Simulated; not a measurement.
# In3Dy3Pt3, PBE: a self-consistent calculation at fixed positions

Program: an electronic-structure code (development build), plane waves with its own PAW datasets. The cell is strained, with displaced atoms. It was generated, and needn't be a real material.

## Input

Lengths are in Å, energies in eV and positions fractional. Keys for the starting density, mixing and convergence are left out.

```yaml
crystal:
  lattice:
    - [3.917873, 6.639979, -0.059126]
    - [-3.88586, 6.621496, -0.031361]
    - [-0.014102, -0.026535, 3.946558]
  atoms:
    - { symbol: In, position: [0.240036, 0.75889, 0.991113] }
    - { symbol: In, position: [0.765139, 0.994394, 0.012706] }
    - { symbol: In, position: [0.001127, 0.2466, 0.997589] }
    - { symbol: Dy, position: [0.587459, 0.412201, 0.497941] }
    - { symbol: Dy, position: [0.409644, 0.002549, 0.494282] }
    - { symbol: Dy, position: [0.000606, 0.582968, 0.505466] }
    - { symbol: Pt, position: [0.334074, 0.331856, 0.004294] }
    - { symbol: Pt, position: [0.663027, 0.665631, 0.005719] }
    - { symbol: Pt, position: [0.00285, 0.994628, 0.506409] }
kpoints:
  mp_grid: { grid: [3, 3, 5], shift: [0.0, 0.0, 0.0] }
magnetization:
  spin_polarized: false
scf:
  occupations: { method: fermi_dirac }
  lower_state_search: "off"
hamiltonian:
  pseudopotentials: { kind: paw }
  xc: pbe
basis:
  ecutwfc: 420
```

## Result

- Free energy: -86176.3075 eV per cell, -9575.1453 eV per atom (its zero depends on the PAW datasets)
- Energy extrapolated to zero smearing: -86175.1248 eV per cell
- Valence electrons: 153
- k-points at the start of the run: 23
- Spin: not polarised

Electrons near each atom are the smooth valence density's integral over a sphere (radii in Å: In 1.40, Dy 1.40, Pt 1.40). The spheres may overlap, only waves up to 11 Å⁻¹ are summed, and the values aren't ionic charges.

| Atom | Electrons |
|---|---|
| In 1 | 11.58 |
| In 2 | 11.57 |
| In 3 | 11.57 |
| Dy 4 | 17.87 |
| Dy 5 | 17.87 |
| Dy 6 | 17.88 |
| Pt 7 | 16.96 |
| Pt 8 | 16.95 |
| Pt 9 | 17.14 |

Long-wave Fourier components of the smooth valence density, as the integral over the cell of the density times exp(-iG·r), in electrons:

| h k l | d, Å | Re | Im |
|---|---|---|---|
| 1 0 0 | 6.739 | 0.42 | -0.90 |
| 0 1 0 | 6.712 | -0.51 | 0.06 |
| 1 1 0 | 6.630 | -0.18 | -0.33 |
| 0 0 1 | 3.946 | -3.56 | -0.61 |
| 1 -1 0 | 3.902 | 13.6 | -12.2 |
| 2 1 0 | 3.854 | 12.3 | 12.2 |
| 1 2 0 | 3.838 | 13.2 | -8.80 |
| 1 0 -1 | 3.425 | -6.43 | -1.76 |
| 1 1 -1 | 3.411 | -5.40 | -1.22 |
| 0 1 -1 | 3.403 | -4.80 | 0.85 |
| 0 1 1 | 3.401 | -5.95 | -0.17 |
| 1 0 1 | 3.386 | -4.24 | 2.29 |
| 1 1 1 | 3.371 | -4.97 | 1.03 |
| 2 0 0 | 3.370 | 18.1 | -0.11 |

This state isn't known to be the ground state. Spin polarisation was switched off, and a magnetic state may lie much lower.
